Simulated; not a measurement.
# Ca4Ni4Ge4H4, a composed functional: a self-consistent calculation at fixed positions

Program: an electronic-structure code (development build), plane waves with its own PAW datasets. The cell is a slab in vacuum. It was generated, and needn't be a real material.

## Input

Lengths are in Å, energies in eV and positions fractional. Keys for the starting density, mixing and convergence are left out.

```yaml
crystal:
  lattice:
    - [4.022339, 0.0, 0.0]
    - [-0.201535, -7.905837, 0.0]
    - [0.0, 0.0, 23.42209057]
  atoms:
    - { symbol: Ca, position: [0.228204, 0.152038, 0.37540914] }
    - { symbol: Ca, position: [0.292779, 0.150855, 0.54217992] }
    - { symbol: Ca, position: [0.728731, 0.837043, 0.45653192] }
    - { symbol: Ca, position: [0.701171, 0.871572, 0.63243457] }
    - { symbol: Ni, position: [0.782758, 0.470698, 0.3679687] }
    - { symbol: Ni, position: [0.691731, 0.50737, 0.53254551] }
    - { symbol: Ni, position: [0.196295, 0.527978, 0.45745558] }
    - { symbol: Ni, position: [0.179938, 0.496346, 0.62828161] }
    - { symbol: Ge, position: [0.300517, 0.652573, 0.36290527] }
    - { symbol: Ge, position: [0.258516, 0.70526, 0.54145635] }
    - { symbol: Ge, position: [0.685809, 0.358622, 0.45780302] }
    - { symbol: Ge, position: [0.702668, 0.327386, 0.63709474] }
    - { symbol: H, position: [0.731224, 0.961079, 0.36827891] }
    - { symbol: H, position: [0.728215, 0.986285, 0.55280701] }
    - { symbol: H, position: [0.245298, 0.009014, 0.4605515] }
    - { symbol: H, position: [0.154684, 0.993505, 0.63216081] }
kpoints:
  mp_grid: { grid: [5, 3, 1], shift: [0.0, 0.5, 0.0] }
magnetization:
  spin_polarized: false
scf:
  occupations: { method: gaussian, width: 0.0225 }
  lower_state_search: "off"
hamiltonian:
  pseudopotentials: { kind: paw }
  xc: { exchange: rpbe, correlation: pbe }
efield:
  axis: 3
  dipole_correction: true
  amplitude: 0.265
basis:
  ecutwfc: 420
```

## Result

- Free energy: -47932.6934 eV per cell, -2995.7933 eV per atom (its zero depends on the PAW datasets)
- Energy extrapolated to zero smearing: -47932.6909 eV per cell
- Valence electrons: 172
- k-points at the start of the run: 8
- Spin: not polarised

Electrons near each atom are the smooth valence density's integral over a sphere (radii in Å: Ca 1.40, Ni 1.38, Ge 1.40, H 0.66). The spheres may overlap, only waves up to 11 Å⁻¹ are summed, and the values aren't ionic charges.

| Atom | Electrons |
|---|---|
| Ca 1 | 8.34 |
| Ca 2 | 8.44 |
| Ca 3 | 8.47 |
| Ca 4 | 8.45 |
| Ni 5 | 17.51 |
| Ni 6 | 17.74 |
| Ni 7 | 17.72 |
| Ni 8 | 17.36 |
| Ge 9 | 12.77 |
| Ge 10 | 12.95 |
| Ge 11 | 13.33 |
| Ge 12 | 12.74 |
| H 13 | 0.62 |
| H 14 | 0.67 |
| H 15 | 0.66 |
| H 16 | 0.65 |

Long-wave Fourier components of the smooth valence density, as the integral over the cell of the density times exp(-iG·r), in electrons:

| h k l | d, Å | Re | Im |
|---|---|---|---|
| 0 0 1 | 23.422 | -140 | -1.19 |
| 0 0 2 | 11.711 | 65.5 | 2.08 |
| 0 1 0 | 7.906 | -69.0 | 1.66 |
| 0 0 3 | 7.807 | 5.53 | -2.54 |
| 0 1 1 | 7.491 | 60.3 | 1.65 |
| 0 1 -1 | 7.491 | 52.2 | -7.27 |
| 0 1 2 | 6.553 | -29.7 | -1.02 |
| 0 1 -2 | 6.553 | -23.1 | 11.9 |
| 0 0 4 | 5.856 | -34.6 | 2.57 |
| 0 1 3 | 5.555 | -4.43 | -2.08 |
| 0 1 -3 | 5.555 | 0.90 | -13.1 |
| 0 1 4 | 4.705 | 22.3 | 4.11 |
| 0 1 -4 | 4.705 | 2.69 | 11.0 |
| 0 0 5 | 4.684 | 16.8 | -2.13 |

This state isn't known to be the ground state. Spin polarisation was switched off, and a magnetic state may lie much lower.
